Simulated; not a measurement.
# Ir4Th2, a composed functional: a self-consistent calculation at fixed positions

Program: an electronic-structure code (development build), plane waves with its own PAW datasets. The cell is strained, with displaced atoms. It was generated, and needn't be a real material.

## Input

Lengths are in Å, energies in eV and positions fractional. Keys for the starting density, mixing and convergence are left out.

```yaml
crystal:
  lattice:
    - [-0.200768, 3.853202, 3.880634]
    - [3.847521, -0.129404, 3.80927]
    - [3.854006, 3.788322, -0.135889]
  atoms:
    - { symbol: Ir, position: [0.623064, 0.614629, 0.633985] }
    - { symbol: Ir, position: [0.120531, 0.627976, 0.623888] }
    - { symbol: Ir, position: [0.637546, 0.608354, 0.12574] }
    - { symbol: Ir, position: [0.619049, 0.122274, 0.646697] }
    - { symbol: Th, position: [0.008746, 0.992666, 0.001151] }
    - { symbol: Th, position: [0.260887, 0.246757, 0.244873] }
kpoints:
  mp_grid: { grid: [2, 2, 2], shift: [0, 0, 0] }
magnetization:
  spin_polarized: false
scf:
  occupations: { method: gaussian, width: 0.0197 }
hamiltonian:
  pseudopotentials: { kind: paw }
  xc:
    exchange: pbe
    correlation: pbe
    exx: { coeff: 0.153, omega: 0.163 }
basis:
  ecutwfc: 420
```

## Result

The hybrid ran on the mesh above. Its free energy and density were then corrected to a 4×4×4 mesh, by adding the change that a PBE run showed between the two meshes.

- Free energy: -74220.0565 eV per cell, -12370.0094 eV per atom (its zero depends on the PAW datasets)
- Valence electrons: 92
- k-points at the start of the run: 8
- Spin: not polarised

Electrons near each atom are the smooth valence density's integral over a sphere (radii in Å: Ir 1.40, Th 1.40). The spheres may overlap, only waves up to 11 Å⁻¹ are summed, and the values aren't ionic charges.

| Atom | Electrons |
|---|---|
| Ir 1 | 16.06 |
| Ir 2 | 15.99 |
| Ir 3 | 16.01 |
| Ir 4 | 16.02 |
| Th 5 | 8.57 |
| Th 6 | 8.56 |

Long-wave Fourier components of the smooth valence density, as its integral over the cell times exp(-iG·r), in electrons:

| h k l | d, Å | Re | Im |
|---|---|---|---|
| 1 0 0 | 4.649 | -11.8 | 12.0 |
| 0 0 1 | 4.548 | -9.81 | 13.4 |
| 0 1 0 | 4.540 | -12.9 | 10.8 |
| 1 1 1 | 4.343 | -12.3 | -11.3 |
| 0 1 1 | 3.943 | 0.20 | -0.26 |
| 1 1 0 | 3.908 | 0.50 | 0.23 |
| 1 0 1 | 3.881 | -1.18 | -0.16 |
| 1 0 -1 | 2.853 | 6.47 | 2.30 |
| 1 -1 0 | 2.838 | 6.33 | -3.50 |
| 0 1 -1 | 2.780 | 6.33 | -1.44 |
| 2 1 1 | 2.729 | 5.85 | -2.10 |
| 1 2 1 | 2.705 | 5.72 | 1.02 |
| 1 1 2 | 2.699 | 5.48 | -1.56 |
| 1 -1 -1 | 2.439 | 13.3 | 13.0 |

This state isn't known to be the ground state.
